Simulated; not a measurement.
# BiO2Rb, PBE: a self-consistent calculation at fixed positions

Program: an electronic-structure code (development build), plane waves with its own PAW datasets. The cell is a known structure type with other elements put in, then strained and with its atoms displaced. It was generated, and needn't be a real material.

## Input

Lengths are in Å, energies in eV and positions fractional. Keys for the starting density, mixing and convergence are left out.

```yaml
crystal:
  lattice:
    - [3.604531, -0.056312, 0.056888]
    - [-1.851033, 3.127558, -0.096676]
    - [0.138834, -2.213517, 6.862206]
  atoms:
    - { symbol: Bi, position: [0.501159, 0.01256, 0.50349] }
    - { symbol: O, position: [0.247887, 0.445458, 0.666981] }
    - { symbol: O, position: [0.828202, 0.616115, 0.343907] }
    - { symbol: Rb, position: [0.015422, 0.032531, 0.007078] }
kpoints:
  mp_grid: { grid: [6, 6, 3], shift: [0.5, 0.0, 0.5] }
magnetization:
  spin_polarized: false
scf:
  occupations: { method: fermi_dirac }
  lower_state_search: "off"
hamiltonian:
  pseudopotentials: { kind: paw }
  xc: pbe
basis:
  ecutwfc: 420
```

## Result

- Free energy: -16798.1167 eV per cell, -4199.5292 eV per atom (its zero depends on the PAW datasets)
- Energy extrapolated to zero smearing: -16798.1156 eV per cell
- Valence electrons: 36
- k-points at the start of the run: 54
- Spin: not polarised

Electrons near each atom are the smooth valence density's integral over a sphere (radii in Å: Bi 1.40, O 0.95, Rb 1.40). The spheres may overlap, only waves up to 11 Å⁻¹ are summed, and the values aren't ionic charges.

| Atom | Electrons |
|---|---|
| Bi 1 | 12.77 |
| O 2 | 5.61 |
| O 3 | 5.63 |
| Rb 4 | 7.48 |

Long-wave Fourier components of the smooth valence density, as the integral over the cell of the density times exp(-iG·r), in electrons:

| h k l | d, Å | Re | Im |
|---|---|---|---|
| 0 0 1 | 6.809 | -11.6 | 0.17 |
| 0 0 2 | 3.405 | 9.15 | -0.51 |
| 1 -1 0 | 3.096 | -1.18 | -0.20 |
| 0 1 -1 | 3.081 | -3.61 | -0.24 |
| 1 -1 1 | 3.057 | 3.36 | 1.36 |
| 1 0 0 | 3.041 | -1.50 | -0.85 |
| 1 0 -1 | 2.939 | 3.34 | 1.62 |
| 0 1 0 | 2.928 | 4.03 | 0.05 |
| 0 1 -2 | 2.699 | 17.7 | -1.56 |
| 1 0 1 | 2.639 | 15.8 | -2.29 |
| 1 -1 -1 | 2.628 | 15.8 | 1.06 |
| 1 -1 2 | 2.558 | 2.54 | -0.78 |
| 1 0 -2 | 2.451 | 2.51 | -1.22 |
| 0 1 1 | 2.418 | 3.29 | -1.61 |

This state isn't known to be the ground state.
